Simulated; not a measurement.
# In2Cs2Ba3, HSE06: a self-consistent calculation at fixed positions

Program: an electronic-structure code (development build), plane waves with its own PAW datasets. The cell is a known structure type with other elements put in, at an estimated volume. It was generated, and needn't be a real material.

## Input

Lengths are in Å, energies in eV and positions fractional. Keys for the starting density, mixing and convergence are left out.

```yaml
crystal:
  lattice:
    - [0.0, 0.0, 5.65443]
    - [4.966817, 0.0, 0.0]
    - [2.483408, 11.154255, -2.827215]
  atoms:
    - { symbol: In, position: [0.4378, 0.0622, 0.8756] }
    - { symbol: In, position: [0.5622, 0.9378, 0.1244] }
    - { symbol: Cs, position: [0.3629, 0.6371, 0.7258] }
    - { symbol: Cs, position: [0.6371, 0.3629, 0.2742] }
    - { symbol: Ba, position: [0.0, 0.5, 0.0] }
    - { symbol: Ba, position: [0.1829, 0.8171, 0.3658] }
    - { symbol: Ba, position: [0.8171, 0.1829, 0.6342] }
kpoints:
  mp_grid: { grid: [2, 3, 1], shift: [0, 0, 0] }
magnetization:
  spin_polarized: false
scf:
  occupations: { method: cold, width: 0.0122 }
hamiltonian:
  pseudopotentials: { kind: paw }
  xc: hse06
basis:
  ecutwfc: 420
```

## Result

The hybrid ran on the mesh above. Its free energy and density were then corrected to a 4×4×2 mesh, by adding the change that a PBE run showed between the two meshes.

- Free energy: -40415.1641 eV per cell, -5773.5949 eV per atom (its zero depends on the PAW datasets)
- Valence electrons: 74
- k-points at the start of the run: 4
- Spin: not polarised

Electrons near each atom are the smooth valence density's integral over a sphere (radii in Å: In 1.40, Cs 1.40, Ba 1.40). The spheres may overlap, only waves up to 11 Å⁻¹ are summed, and the values aren't ionic charges.

| Atom | Electrons |
|---|---|
| In 1 | 11.53 |
| In 2 | 11.53 |
| Cs 3 | 6.77 |
| Cs 4 | 6.77 |
| Ba 5 | 7.31 |
| Ba 6 | 7.33 |
| Ba 7 | 7.33 |

Long-wave Fourier components of the smooth valence density, as its integral over the cell times exp(-iG·r), in electrons:

| h k l | d, Å | Re | Im |
|---|---|---|---|
| 0 0 1 | 11.154 | 12.2 | 0.00 |
| 0 0 2 | 5.577 | -6.33 | 0.00 |
| 1 0 0 | 5.481 | -15.7 | 0.00 |
| 1 0 -1 | 5.481 | -15.7 | 0.00 |
| 0 1 0 | 4.848 | 10.8 | 0.00 |
| 0 1 1 | 4.848 | 10.9 | 0.00 |
| 1 0 1 | 4.501 | -4.07 | 0.00 |
| 1 0 -2 | 4.501 | -4.07 | 0.00 |
| 0 1 2 | 4.130 | 0.04 | 0.00 |
| 0 1 -1 | 4.130 | 0.04 | 0.00 |
| 1 1 0 | 3.732 | -4.80 | 0.00 |
| 1 -1 -1 | 3.732 | -4.87 | 0.00 |
| 0 0 3 | 3.718 | 3.39 | 0.00 |
| 1 1 1 | 3.539 | -23.4 | 0.00 |

This state isn't known to be the ground state.
